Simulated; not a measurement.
# C2SeCs2, PBE: a self-consistent calculation at fixed positions

Program: an electronic-structure code (development build), plane waves with its own PAW datasets. The cell is a known structure type with other elements put in, then strained and with its atoms displaced. It was generated, and needn't be a real material.

## Input

Lengths are in Å, energies in eV and positions fractional. Keys for the starting density, mixing and convergence are left out.

```yaml
crystal:
  lattice:
    - [5.748955, -0.005339, 0.04232]
    - [-2.879101, 4.87389, 5.5e-05]
    - [0.041183, 0.023839, 5.622025]
  atoms:
    - { symbol: C, position: [0.997766, 0.014474, 0.408016] }
    - { symbol: C, position: [0.982122, 0.98112, 0.637196] }
    - { symbol: Se, position: [0.001626, 0.997117, 0.986664] }
    - { symbol: Cs, position: [0.332769, 0.650817, 0.256587] }
    - { symbol: Cs, position: [0.67966, 0.35766, 0.72509] }
kpoints:
  mp_grid: { grid: [4, 4, 3], shift: [0.5, 0.0, 0.0] }
magnetization:
  spin_polarized: false
scf:
  occupations: { method: fermi_dirac }
  lower_state_search: "off"
hamiltonian:
  pseudopotentials: { kind: paw }
  xc: pbe
basis:
  ecutwfc: 420
```

## Result

- Free energy: -17312.0340 eV per cell, -3462.4068 eV per atom (its zero depends on the PAW datasets)
- Energy extrapolated to zero smearing: -17312.0340 eV per cell
- Valence electrons: 42
- k-points at the start of the run: 24
- Spin: not polarised

Electrons near each atom are the smooth valence density's integral over a sphere (radii in Å: C 1.06, Se 1.40, Cs 1.40). The spheres may overlap, only waves up to 11 Å⁻¹ are summed, and the values aren't ionic charges.

| Atom | Electrons |
|---|---|
| C 1 | 4.07 |
| C 2 | 4.19 |
| Se 3 | 15.11 |
| Cs 4 | 6.69 |
| Cs 5 | 6.70 |

Long-wave Fourier components of the smooth valence density, as its integral over the cell times exp(-iG·r), in electrons:

| h k l | d, Å | Re | Im |
|---|---|---|---|
| 0 0 1 | 5.621 | 7.75 | 1.79 |
| 1 -1 0 | 4.955 | 15.7 | 0.01 |
| 1 0 0 | 4.947 | 15.2 | 0.50 |
| 0 1 0 | 4.871 | 13.6 | 0.51 |
| 1 0 1 | 3.745 | 0.52 | 1.06 |
| 1 -1 1 | 3.732 | 16.4 | 1.36 |
| 1 -1 -1 | 3.702 | 0.41 | -1.67 |
| 0 1 1 | 3.697 | 14.9 | 2.02 |
| 1 0 -1 | 3.683 | 16.0 | -2.68 |
| 0 1 -1 | 3.666 | 2.18 | -0.81 |
| 2 -1 0 | 2.874 | 20.2 | -0.18 |
| 1 -2 0 | 2.830 | 19.6 | -0.24 |
| 1 1 0 | 2.825 | 19.6 | 0.07 |
| 0 0 2 | 2.811 | 6.13 | 1.01 |

This state isn't known to be the ground state.
